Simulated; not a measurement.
# Au3Dy3Ge3, r2SCAN: a self-consistent calculation at fixed positions

Program: an electronic-structure code (development build), plane waves with its own PAW datasets. The cell is a known structure type with other elements put in, then strained and with its atoms displaced. It was generated, and needn't be a real material.

## Input

Lengths are in Å, energies in eV and positions fractional. Keys for the starting density, mixing and convergence are left out.

```yaml
crystal:
  lattice:
    - [7.073709, -0.003264, -0.027382]
    - [-3.539681, 6.119959, 0.007629]
    - [-0.015848, -0.004051, 4.111017]
  atoms:
    - { symbol: Au, position: [0.964993, 0.953817, 0.991592] }
    - { symbol: Dy, position: [0.596954, 0.02743, 0.030704] }
    - { symbol: Dy, position: [0.419985, 0.419619, 0.004072] }
    - { symbol: Dy, position: [0.980462, 0.579692, 0.985079] }
    - { symbol: Ge, position: [0.290889, 0.045164, 0.512602] }
    - { symbol: Ge, position: [0.760485, 0.800719, 0.495257] }
    - { symbol: Ge, position: [0.008026, 0.241432, 0.448853] }
    - { symbol: Au, position: [0.386593, 0.710094, 0.512577] }
    - { symbol: Au, position: [0.621288, 0.361373, 0.514889] }
kpoints:
  mp_grid: { grid: [3, 3, 5], shift: [0.0, 0.0, 0.0] }
magnetization:
  spin_polarized: false
scf:
  occupations: { method: fermi_dirac }
  lower_state_search: standard
hamiltonian:
  pseudopotentials: { kind: paw }
  xc: r2scan
basis:
  ecutwfc: 500
```

## Result

- Free energy: -84243.5229 eV per cell, -9360.3914 eV per atom (its zero depends on the PAW datasets)
- Energy extrapolated to zero smearing: -84243.0474 eV per cell
- Valence electrons: 159
- k-points at the start of the run: 23
- Spin: not polarised

Electrons near each atom are the smooth valence density's integral over a sphere (radii in Å: Au 1.40, Dy 1.40, Ge 1.40). The spheres may overlap, only waves up to 11 Å⁻¹ are summed, and the values aren't ionic charges.

| Atom | Electrons |
|---|---|
| Au 1 | 18.19 |
| Dy 2 | 17.99 |
| Dy 3 | 18.06 |
| Dy 4 | 17.89 |
| Ge 5 | 13.22 |
| Ge 6 | 13.41 |
| Ge 7 | 12.94 |
| Au 8 | 18.12 |
| Au 9 | 18.30 |

Long-wave Fourier components of the smooth valence density, as its integral over the cell times exp(-iG·r), in electrons:

| h k l | d, Å | Re | Im |
|---|---|---|---|
| 1 -1 0 | 6.127 | 9.49 | -2.65 |
| 1 0 0 | 6.122 | -10.6 | 7.71 |
| 0 1 0 | 6.118 | 4.40 | 0.97 |
| 0 0 1 | 4.111 | -2.40 | -1.62 |
| 2 -1 0 | 3.537 | 9.03 | 0.68 |
| 1 -2 0 | 3.535 | 14.9 | 11.9 |
| 1 1 0 | 3.532 | 5.07 | 11.6 |
| 1 0 -1 | 3.425 | 12.6 | 6.07 |
| 1 -1 -1 | 3.423 | -7.80 | -4.57 |
| 0 1 -1 | 3.415 | 3.82 | 4.86 |
| 0 1 1 | 3.409 | -4.73 | -1.71 |
| 1 -1 1 | 3.405 | 4.97 | -3.47 |
| 1 0 1 | 3.401 | 16.2 | 4.58 |
| 2 -2 0 | 3.063 | 6.87 | -1.29 |

This state isn't known to be the ground state.
